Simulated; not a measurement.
# Cd2Hg2O7, a composed functional: a self-consistent calculation at fixed positions

Program: an electronic-structure code (development build), plane waves with its own PAW datasets. The cell is a known structure type with other elements put in, at an estimated volume. It was generated, and needn't be a real material.

## Input

Lengths are in Å, energies in eV and positions fractional. Keys for the starting density, mixing and convergence are left out.

```yaml
crystal:
  lattice:
    - [3.526625, 4.588939, 0.0]
    - [3.526625, -4.588939, 0.0]
    - [1.005418, 0.0, -4.825289]
  atoms:
    - { symbol: Cd, position: [0.30427, 0.69573, 0.5] }
    - { symbol: Cd, position: [0.69573, 0.30427, 0.5] }
    - { symbol: Hg, position: [0.22491, 0.22491, 0.08914] }
    - { symbol: Hg, position: [0.77509, 0.77509, 0.91086] }
    - { symbol: O, position: [0.0, 0.0, 0.0] }
    - { symbol: O, position: [0.3843, 0.3843, 0.7828] }
    - { symbol: O, position: [0.6157, 0.6157, 0.2172] }
    - { symbol: O, position: [0.3885, 0.0803, 0.2753] }
    - { symbol: O, position: [0.9197, 0.6115, 0.7247] }
    - { symbol: O, position: [0.6115, 0.9197, 0.7247] }
    - { symbol: O, position: [0.0803, 0.3885, 0.2753] }
kpoints:
  mp_grid: { grid: [3, 3, 4], shift: [0.0, 0.0, 0.0] }
magnetization:
  spin_polarized: false
scf:
  occupations: { method: cold, width: 0.0168 }
  lower_state_search: "off"
hamiltonian:
  pseudopotentials: { kind: paw }
  xc: { exchange: { slater: 0.16, rpw86: 0.84 }, correlation: vwn5 }
basis:
  ecutwfc: 420
```

## Result

- Free energy: -48472.0209 eV per cell, -4406.5474 eV per atom (its zero depends on the PAW datasets)
- Energy extrapolated to zero smearing: -48472.0205 eV per cell
- Valence electrons: 122
- k-points at the start of the run: 14
- Spin: not polarised

Electrons near each atom are the smooth valence density's integral over a sphere (radii in Å: Cd 1.40, Hg 1.40, O 0.95). The spheres may overlap, only waves up to 11 Å⁻¹ are summed, and the values aren't ionic charges.

| Atom | Electrons |
|---|---|
| Cd 1 | 18.66 |
| Cd 2 | 18.66 |
| Hg 3 | 21.29 |
| Hg 4 | 21.29 |
| O 5 | 6.09 |
| O 6 | 5.90 |
| O 7 | 5.90 |
| O 8 | 5.87 |
| O 9 | 5.87 |
| O 10 | 5.87 |
| O 11 | 5.87 |

Long-wave Fourier components of the smooth valence density, as its integral over the cell times exp(-iG·r), in electrons:

| h k l | d, Å | Re | Im |
|---|---|---|---|
| 0 1 0 | 5.518 | -7.91 | 0.00 |
| 1 0 0 | 5.518 | -7.91 | 0.00 |
| 0 0 1 | 4.825 | -2.14 | 0.00 |
| 1 -1 0 | 4.589 | 14.2 | 0.00 |
| 0 1 1 | 3.967 | -2.43 | 0.00 |
| 1 0 1 | 3.967 | -2.43 | 0.00 |
| 1 1 0 | 3.453 | -9.68 | 0.00 |
| 0 1 -1 | 3.370 | 34.7 | 0.00 |
| 1 0 -1 | 3.370 | 34.7 | 0.00 |
| 1 -1 1 | 3.325 | 52.3 | 0.00 |
| 1 -1 -1 | 3.325 | 52.3 | 0.00 |
| 1 1 1 | 3.126 | -56.8 | 0.00 |
| 1 -2 0 | 2.797 | 21.7 | 0.00 |
| 2 -1 0 | 2.797 | 21.7 | 0.00 |

This state isn't known to be the ground state.
